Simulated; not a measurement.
# Cl10Pa2, PBE: a self-consistent calculation at fixed positions

Program: an electronic-structure code (development build), plane waves with its own PAW datasets. The cell is strained, with displaced atoms. It was generated, and needn't be a real material.

## Input

Lengths are in Å, energies in eV and positions fractional. Keys for the starting density, mixing and convergence are left out.

```yaml
crystal:
  lattice:
    - [3.922805, 5.648617, -0.148597]
    - [4.249456, -5.877993, 0.062946]
    - [2.363007, 0.086327, -8.585726]
  atoms:
    - { symbol: Cl, position: [0.252743, 0.69429, 0.773974] }
    - { symbol: Cl, position: [0.692734, 0.286918, 0.260122] }
    - { symbol: Cl, position: [0.40778, 0.276071, 0.65751] }
    - { symbol: Cl, position: [0.739778, 0.59851, 0.827022] }
    - { symbol: Cl, position: [0.619774, 0.76105, 0.35121] }
    - { symbol: Cl, position: [0.281171, 0.392648, 0.167348] }
    - { symbol: Cl, position: [0.125692, 0.877102, 0.442263] }
    - { symbol: Cl, position: [0.133486, 0.879094, 0.070252] }
    - { symbol: Cl, position: [0.889022, 0.155972, 0.554445] }
    - { symbol: Cl, position: [0.85676, 0.125057, 0.949043] }
    - { symbol: Pa, position: [0.070108, 0.954934, 0.733424] }
    - { symbol: Pa, position: [0.941429, 0.080429, 0.225533] }
kpoints:
  mp_grid: { grid: [3, 3, 2], shift: [0.5, 0.0, 0.0] }
magnetization:
  spin_polarized: false
scf:
  occupations: { method: fermi_dirac }
  lower_state_search: "off"
hamiltonian:
  pseudopotentials: { kind: paw }
  xc: pbe
basis:
  ecutwfc: 420
```

## Result

- Free energy: -38111.7532 eV per cell, -3175.9794 eV per atom (its zero depends on the PAW datasets)
- Energy extrapolated to zero smearing: -38111.7523 eV per cell
- Valence electrons: 96
- k-points at the start of the run: 10
- Spin: not polarised

Electrons near each atom are the smooth valence density's integral over a sphere (radii in Å: Cl 1.28, Pa 1.40). The spheres may overlap, only waves up to 11 Å⁻¹ are summed, and the values aren't ionic charges.

| Atom | Electrons |
|---|---|
| Cl 1 | 6.16 |
| Cl 2 | 6.16 |
| Cl 3 | 6.16 |
| Cl 4 | 6.13 |
| Cl 5 | 6.18 |
| Cl 6 | 6.17 |
| Cl 7 | 6.19 |
| Cl 8 | 6.20 |
| Cl 9 | 6.18 |
| Cl 10 | 6.23 |
| Pa 11 | 9.51 |
| Pa 12 | 9.59 |

Long-wave Fourier components of the smooth valence density, as its integral over the cell times exp(-iG·r), in electrons:

| h k l | d, Å | Re | Im |
|---|---|---|---|
| 0 0 1 | 8.556 | -0.26 | -0.55 |
| 0 1 0 | 6.684 | 21.0 | -3.34 |
| 1 0 0 | 6.296 | 21.2 | -0.24 |
| 0 1 1 | 5.919 | -12.3 | -1.96 |
| 1 0 1 | 5.784 | 12.2 | 0.95 |
| 1 -1 0 | 5.754 | 16.8 | -0.84 |
| 1 -1 1 | 4.858 | 11.6 | 1.44 |
| 0 1 -1 | 4.793 | 4.69 | 2.22 |
| 1 -1 -1 | 4.695 | -13.1 | 1.80 |
| 1 0 -1 | 4.570 | -3.57 | -1.40 |
| 0 0 2 | 4.278 | -18.0 | -2.45 |
| 1 0 2 | 4.020 | -10.8 | -2.53 |
| 0 1 2 | 4.015 | -11.0 | -2.11 |
| 1 1 1 | 4.010 | 1.96 | 1.29 |

This state isn't known to be the ground state.
